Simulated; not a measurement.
# Se8Cu4Ce4, LDA: a self-consistent calculation at fixed positions

Program: an electronic-structure code (development build), plane waves with its own PAW datasets. The cell matches entry 1532580 of the Crystallography Open Database, at 0.975 times its volume per atom.

## Input

Lengths are in Å, energies in eV and positions fractional. Keys for the starting density, mixing and convergence are left out.

```yaml
crystal:
  lattice:
    - [6.705839, 0.0, 0.0]
    - [0.0, 7.467447, 0.0]
    - [-0.914039, 0.0, 7.045395]
  atoms:
    - { symbol: Se, position: [0.58427, 0.27451, 0.0001] }
    - { symbol: Se, position: [0.41573, 0.77451, 0.4999] }
    - { symbol: Se, position: [0.41573, 0.72549, 0.9999] }
    - { symbol: Se, position: [0.58427, 0.22549, 0.5001] }
    - { symbol: Se, position: [0.09708, 0.38993, 0.27863] }
    - { symbol: Se, position: [0.90292, 0.88993, 0.22137] }
    - { symbol: Se, position: [0.90292, 0.61007, 0.72137] }
    - { symbol: Se, position: [0.09708, 0.11007, 0.77863] }
    - { symbol: Cu, position: [0.0717, 0.6618, 0.0515] }
    - { symbol: Cu, position: [0.9283, 0.1618, 0.4485] }
    - { symbol: Cu, position: [0.9283, 0.3382, 0.9485] }
    - { symbol: Cu, position: [0.0717, 0.8382, 0.5515] }
    - { symbol: Ce, position: [0.30802, 0.04914, 0.1993] }
    - { symbol: Ce, position: [0.69198, 0.54914, 0.3007] }
    - { symbol: Ce, position: [0.69198, 0.95086, 0.8007] }
    - { symbol: Ce, position: [0.30802, 0.45086, 0.6993] }
kpoints:
  mp_grid: { grid: [3, 3, 3], shift: [0.5, 0.5, 0.5] }
magnetization:
  spin_polarized: false
scf:
  occupations: { method: fermi_dirac, width: 0.099 }
  lower_state_search: "off"
hamiltonian:
  pseudopotentials: { kind: paw }
  xc: lda
total_charge: 2
basis:
  ecutwfc: 420
```

## Result

- Free energy: -94921.9630 eV per cell, -5932.6227 eV per atom (its zero depends on the PAW datasets)
- Energy extrapolated to zero smearing: -94921.5703 eV per cell
- Valence electrons: 250
- k-points at the start of the run: 10
- Spin: not polarised

Electrons near each atom are the smooth valence density's integral over a sphere (radii in Å: Se 1.40, Cu 1.40, Ce 1.40). The spheres may overlap, only waves up to 11 Å⁻¹ are summed, and the values aren't ionic charges.

| Atom | Electrons |
|---|---|
| Se 1 | 15.10 |
| Se 2 | 15.10 |
| Se 3 | 15.10 |
| Se 4 | 15.10 |
| Se 5 | 15.07 |
| Se 6 | 15.07 |
| Se 7 | 15.07 |
| Se 8 | 15.07 |
| Cu 9 | 18.54 |
| Cu 10 | 18.54 |
| Cu 11 | 18.54 |
| Cu 12 | 18.54 |
| Ce 13 | 9.20 |
| Ce 14 | 9.20 |
| Ce 15 | 9.20 |
| Ce 16 | 9.20 |

Long-wave Fourier components of the smooth valence density, as its integral over the cell times exp(-iG·r), in electrons:

| h k l | d, Å | Re | Im |
|---|---|---|---|
| 1 0 0 | 6.650 | 48.0 | 0.00 |
| 0 1 1 | 5.125 | -25.2 | 0.00 |
| 0 1 -1 | 5.125 | -25.2 | 0.00 |
| 1 1 0 | 4.966 | 23.5 | 0.00 |
| 1 -1 0 | 4.966 | -23.5 | 0.00 |
| 1 1 -1 | 4.256 | -23.1 | 0.00 |
| 1 -1 -1 | 4.256 | -23.1 | 0.00 |
| 1 1 1 | 3.887 | -14.6 | 0.00 |
| 1 -1 1 | 3.887 | -14.6 | 0.00 |
| 0 2 0 | 3.734 | -46.1 | 0.00 |
| 0 0 2 | 3.523 | 34.1 | 0.00 |
| 2 0 0 | 3.325 | 60.6 | 0.00 |
| 0 2 1 | 3.299 | 15.8 | 0.00 |
| 0 2 -1 | 3.299 | -15.8 | 0.00 |

This state isn't known to be the ground state.
